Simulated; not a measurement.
# As4Cu4Tb3, r2SCAN: a self-consistent calculation at fixed positions

Program: an electronic-structure code (development build), plane waves with its own PAW datasets. The cell is a known structure type with other elements put in, then strained and with its atoms displaced. It was generated, and needn't be a real material.

## Input

Lengths are in Å, energies in eV and positions fractional. Keys for the starting density, mixing and convergence are left out.

```yaml
crystal:
  lattice:
    - [-0.025536, 0.038561, 4.334861]
    - [-0.035805, -6.766732, -0.059866]
    - [7.165755, 3.402069, -2.179554]
  atoms:
    - { symbol: As, position: [0.506853, 0.827436, 0.01537] }
    - { symbol: As, position: [0.48486, 0.19956, 0.990133] }
    - { symbol: Cu, position: [0.299491, 0.145903, 0.650663] }
    - { symbol: Cu, position: [0.659877, 0.853938, 0.357223] }
    - { symbol: Cu, position: [0.266052, 0.491265, 0.627056] }
    - { symbol: Cu, position: [0.653847, 0.485746, 0.318007] }
    - { symbol: Tb, position: [0.953112, 0.51487, 0.99829] }
    - { symbol: Tb, position: [0.132146, 0.067883, 0.267184] }
    - { symbol: Tb, position: [0.833845, 0.878652, 0.753472] }
    - { symbol: As, position: [0.189647, 0.745296, 0.451914] }
    - { symbol: As, position: [0.86774, 0.279276, 0.605111] }
kpoints:
  mp_grid: { grid: [4, 3, 3], shift: [0.5, 0.0, 0.0] }
magnetization:
  spin_polarized: false
scf:
  occupations: { method: fermi_dirac }
  lower_state_search: standard
hamiltonian:
  pseudopotentials: { kind: paw }
  xc: r2scan
basis:
  ecutwfc: 500
```

## Result

- Free energy: -75844.0183 eV per cell, -6894.9108 eV per atom (its zero depends on the PAW datasets)
- Energy extrapolated to zero smearing: -75843.7673 eV per cell
- Valence electrons: 193
- k-points at the start of the run: 18
- Spin: not polarised

Electrons near each atom are the smooth valence density's integral over a sphere (radii in Å: As 1.40, Cu 1.40, Tb 1.40). The spheres may overlap, only waves up to 11 Å⁻¹ are summed, and the values aren't ionic charges.

| Atom | Electrons |
|---|---|
| As 1 | 14.27 |
| As 2 | 14.24 |
| Cu 3 | 19.02 |
| Cu 4 | 18.73 |
| Cu 5 | 18.72 |
| Cu 6 | 18.46 |
| Tb 7 | 16.84 |
| Tb 8 | 16.85 |
| Tb 9 | 16.85 |
| As 10 | 14.31 |
| As 11 | 14.61 |

Long-wave Fourier components of the smooth valence density, as its integral over the cell times exp(-iG·r), in electrons:

| h k l | d, Å | Re | Im |
|---|---|---|---|
| 0 0 1 | 7.134 | -22.7 | 1.22 |
| 0 1 -1 | 6.139 | -15.9 | 1.21 |
| 0 1 0 | 6.088 | 4.31 | 2.83 |
| 1 0 -1 | 4.161 | -24.5 | 2.89 |
| 1 0 0 | 4.133 | -5.88 | -1.53 |
| 0 1 -2 | 3.911 | 15.9 | -2.95 |
| 0 1 1 | 3.871 | 19.0 | -0.82 |
| 1 -1 0 | 3.679 | 9.68 | -1.54 |
| 1 1 -1 | 3.620 | 11.8 | 13.1 |
| 0 0 2 | 3.567 | 2.29 | -5.00 |
| 0 2 -1 | 3.383 | 1.54 | 9.61 |
| 1 -1 -1 | 3.276 | -2.80 | -8.36 |
| 1 -1 1 | 3.264 | -28.2 | -16.4 |
| 1 1 -2 | 3.249 | -17.5 | 1.93 |

This state isn't known to be the ground state.
